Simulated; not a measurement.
# DyV2O8K3, a composed functional: a self-consistent calculation at fixed positions

Program: an electronic-structure code (development build), plane waves with its own PAW datasets. The cell is a slab in vacuum. It was generated, and needn't be a real material.

## Input

Lengths are in Å, energies in eV and positions fractional. Keys for the starting density, mixing and convergence are left out.

```yaml
crystal:
  lattice:
    - [6.150909, 0.0, 0.0]
    - [3.068204, 5.253337, 0.0]
    - [0.0, 0.0, 23.59624283]
  atoms:
    - { symbol: Dy, position: [0.005995, 0.994892, 0.36022684], spin: 5.0 }
    - { symbol: V, position: [0.672096, 0.672002, 0.44228609], spin: -2.0 }
    - { symbol: V, position: [0.338868, 0.329553, 0.61022071], spin: -2.0 }
    - { symbol: O, position: [0.669716, 0.671823, 0.51647578] }
    - { symbol: O, position: [0.339843, 0.326143, 0.54056788] }
    - { symbol: O, position: [0.827189, 0.360374, 0.41903247] }
    - { symbol: O, position: [0.828584, 0.82144, 0.41658873] }
    - { symbol: O, position: [0.343471, 0.83586, 0.4189758] }
    - { symbol: O, position: [0.661501, 0.179975, 0.63977316] }
    - { symbol: O, position: [0.187567, 0.180086, 0.63483521] }
    - { symbol: O, position: [0.173309, 0.656267, 0.63716119] }
    - { symbol: K, position: [0.673186, 0.66304, 0.626623] }
    - { symbol: K, position: [0.331646, 0.339689, 0.4272801] }
    - { symbol: K, position: [0.99471, 0.010261, 0.52681298] }
kpoints:
  mp_grid: { grid: [4, 4, 1], shift: [0.5, 0.0, 0.0] }
magnetization:
  spin_polarized: true
scf:
  occupations: { method: fermi_dirac, width: 0.0182 }
hamiltonian:
  pseudopotentials: { kind: paw }
  xc: { exchange: pbe, correlation: lyp }
efield:
  axis: 3
  dipole_correction: true
basis:
  ecutwfc: 420
```

## Result

- Free energy: -25594.8401 eV per cell, -1828.2029 eV per atom (its zero depends on the PAW datasets)
- Energy extrapolated to zero smearing: -25594.8301 eV per cell
- Valence electrons: 121
- k-points at the start of the run: 8
- Spin: collinear
- Total spin moment of the cell: about 3.2 μB

Electrons near each atom are the smooth valence density's integral over a sphere (radii in Å: Dy 1.40, V 1.40, O 0.95, K 1.40). The spheres may overlap, only waves up to 11 Å⁻¹ are summed, and the values aren't ionic charges. The spin moments are the program's own, from other spheres that don't overlap.

| Atom | Electrons | Spin moment, μB |
|---|---|---|
| Dy 1 | 17.82 | 4.32 |
| V 2 | 14.19 | 0.01 |
| V 3 | 14.43 | 0.10 |
| O 4 | 5.56 | 0.00 |
| O 5 | 5.71 | -0.05 |
| O 6 | 5.69 | 0.00 |
| O 7 | 5.71 | 0.00 |
| O 8 | 5.65 | 0.00 |
| O 9 | 5.44 | -0.48 |
| O 10 | 5.59 | -0.16 |
| O 11 | 5.45 | -0.47 |
| K 12 | 7.80 | 0.00 |
| K 13 | 7.82 | 0.00 |
| K 14 | 7.76 | 0.00 |

Long-wave Fourier components of the smooth valence density, as its integral over the cell times exp(-iG·r), in electrons:

| h k l | d, Å | Re | Im |
|---|---|---|---|
| 0 0 1 | 23.596 | -96.5 | -0.56 |
| 0 0 2 | 11.798 | 38.6 | 3.66 |
| 0 0 3 | 7.865 | 17.9 | -10.0 |
| 0 0 4 | 5.899 | -44.4 | 16.9 |
| 1 0 0 | 5.311 | 4.41 | 0.00 |
| 1 1 0 | 5.305 | 2.74 | 0.17 |
| 0 1 0 | 5.253 | 4.19 | 0.16 |
| 1 0 1 | 5.182 | 8.25 | -16.4 |
| 1 0 -1 | 5.182 | -9.30 | 13.1 |
| 1 1 1 | 5.176 | -8.68 | -12.1 |
| 1 1 -1 | 5.176 | 10.9 | 15.4 |
| 0 1 1 | 5.128 | 10.3 | -15.9 |
| 0 1 -1 | 5.128 | -11.0 | 12.6 |
| 1 0 2 | 4.843 | -21.9 | 23.7 |

This state isn't known to be the ground state. An open f shell has many self-consistent states, and a run often ends in a higher one.
